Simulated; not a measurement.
# Pt2Si2TmF, PBE: a self-consistent calculation at fixed positions

Program: an electronic-structure code (development build), plane waves with its own PAW datasets. The cell is a crystal's, with a point defect. It was generated, and needn't be a real material.

## Input

Lengths are in Å, energies in eV and positions fractional. Keys for the starting density, mixing and convergence are left out.

```yaml
crystal:
  lattice:
    - [-0.015092, 4.177717, 0.035496]
    - [4.150928, -0.015092, 0.038235]
    - [2.022164, 2.038837, -4.911272]
  atoms:
    - { symbol: Pt, position: [0.77785, 0.283878, 0.497888] }
    - { symbol: Pt, position: [0.21858, 0.725127, 0.551063] }
    - { symbol: Si, position: [0.413506, 0.330061, 0.272202] }
    - { symbol: Si, position: [0.606203, 0.58038, 0.767721] }
    - { symbol: Tm, position: [0.982782, 0.993006, 0.003136] }
    - { symbol: F, position: [0.882499, 0.721829, 0.432941] }
kpoints:
  mp_grid: { grid: [5, 5, 4], shift: [0.0, 0.0, 0.5] }
magnetization:
  spin_polarized: false
scf:
  occupations: { method: fermi_dirac }
  lower_state_search: "off"
hamiltonian:
  pseudopotentials: { kind: paw }
  xc: pbe
basis:
  ecutwfc: 420
```

## Result

- Free energy: -40031.1269 eV per cell, -6671.8545 eV per atom (its zero depends on the PAW datasets)
- Energy extrapolated to zero smearing: -40030.9291 eV per cell
- Valence electrons: 74
- k-points at the start of the run: 50
- Spin: not polarised

Electrons near each atom are the smooth valence density's integral over a sphere (radii in Å: Pt 1.40, Si 1.40, Tm 1.40, F 0.96). The spheres may overlap, only waves up to 11 Å⁻¹ are summed, and the values aren't ionic charges.

| Atom | Electrons |
|---|---|
| Pt 1 | 18.06 |
| Pt 2 | 17.99 |
| Si 3 | 3.93 |
| Si 4 | 4.84 |
| Tm 5 | 21.00 |
| F 6 | 7.34 |

Long-wave Fourier components of the smooth valence density, as its integral over the cell times exp(-iG·r), in electrons:

| h k l | d, Å | Re | Im |
|---|---|---|---|
| 0 0 1 | 4.947 | -14.9 | 1.59 |
| 1 0 0 | 3.872 | 23.8 | 6.09 |
| 0 1 0 | 3.853 | 9.52 | 5.84 |
| 1 0 1 | 3.825 | 13.0 | -3.19 |
| 0 1 1 | 3.802 | 18.9 | -4.82 |
| 1 -1 0 | 2.955 | -1.14 | -4.86 |
| 1 1 1 | 2.933 | 1.83 | 4.66 |
| 1 0 -1 | 2.610 | 4.12 | -0.64 |
| 0 1 -1 | 2.606 | 20.5 | -2.55 |
| 1 0 2 | 2.567 | 12.4 | 6.25 |
| 0 1 2 | 2.559 | 13.7 | 1.70 |
| 1 1 0 | 2.551 | 27.6 | 4.83 |
| 1 -1 1 | 2.538 | 27.8 | 1.27 |
| 1 -1 -1 | 2.536 | 31.1 | 9.31 |

This state isn't known to be the ground state.
